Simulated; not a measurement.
# S6P2Hg2, a composed functional: a self-consistent calculation at fixed positions

Program: an electronic-structure code (development build), plane waves with its own PAW datasets. The cell is a crystal's, with a point defect. It was generated, and needn't be a real material. It carries a charge of -1 e.

## Input

Lengths are in Å, energies in eV and positions fractional. Keys for the starting density, mixing and convergence are left out.

```yaml
crystal:
  lattice:
    - [0.107256, 5.526366, -0.011958]
    - [5.461567, -2.662986, -0.126732]
    - [2.162001, 0.051985, -7.771043]
  atoms:
    - { symbol: S, position: [0.797854, 0.05803, 0.760371] }
    - { symbol: S, position: [0.738038, 0.942189, 0.242573] }
    - { symbol: S, position: [0.627602, 0.534928, 0.636103] }
    - { symbol: S, position: [0.104974, 0.474429, 0.365101] }
    - { symbol: P, position: [0.926744, 0.818816, 0.710743] }
    - { symbol: P, position: [0.096642, 0.170464, 0.297068] }
    - { symbol: Hg, position: [0.218624, 0.421563, 0.808006] }
    - { symbol: Hg, position: [0.795323, 0.583862, 0.196082] }
    - { symbol: S, position: [0.126405, 0.752385, 0.889618] }
    - { symbol: S, position: [0.378167, 0.26204, 0.119646] }
kpoints:
  mp_grid: { grid: [4, 4, 3], shift: [0.5, 0.5, 0.0] }
magnetization:
  spin_polarized: false
scf:
  occupations: { method: fermi_dirac }
  lower_state_search: "off"
hamiltonian:
  pseudopotentials: { kind: paw }
  xc: { exchange: r2scan, correlation: pbe }
total_charge: -1
basis:
  ecutwfc: 500
```

## Result

- Free energy: -34599.0568 eV per cell, -3459.9057 eV per atom (its zero depends on the PAW datasets)
- Energy extrapolated to zero smearing: -34599.0145 eV per cell
- Valence electrons: 87
- k-points at the start of the run: 24
- Spin: not polarised

Electrons near each atom are the smooth valence density's integral over a sphere (radii in Å: S 1.32, P 1.39, Hg 1.40). The spheres may overlap, only waves up to 11 Å⁻¹ are summed, and the values aren't ionic charges.

| Atom | Electrons |
|---|---|
| S 1 | 5.56 |
| S 2 | 5.56 |
| S 3 | 5.55 |
| S 4 | 5.56 |
| P 5 | 5.62 |
| P 6 | 5.59 |
| Hg 7 | 18.68 |
| Hg 8 | 18.69 |
| S 9 | 5.72 |
| S 10 | 5.72 |

Long-wave Fourier components of the smooth valence density, as the integral over the cell of the density times exp(-iG·r), in electrons:

| h k l | d, Å | Re | Im |
|---|---|---|---|
| 0 0 1 | 7.717 | 11.9 | -0.31 |
| 0 1 0 | 5.275 | -26.8 | 0.87 |
| 0 1 1 | 5.101 | 0.69 | 0.05 |
| 1 0 0 | 4.966 | 14.9 | 2.20 |
| 1 -1 0 | 4.824 | 15.9 | 2.59 |
| 1 0 1 | 4.469 | 22.8 | -4.75 |
| 1 -1 -1 | 4.354 | 22.7 | -3.64 |
| 1 0 -1 | 3.933 | -19.9 | -3.75 |
| 1 -1 1 | 3.870 | -19.5 | -3.62 |
| 0 1 -1 | 3.863 | -10.5 | 0.04 |
| 0 0 2 | 3.858 | -34.1 | 0.86 |
| 0 1 2 | 3.663 | 17.8 | -0.46 |
| 1 0 2 | 3.276 | 13.6 | 1.79 |
| 1 -1 -2 | 3.225 | 12.3 | 2.52 |

This state isn't known to be the ground state.
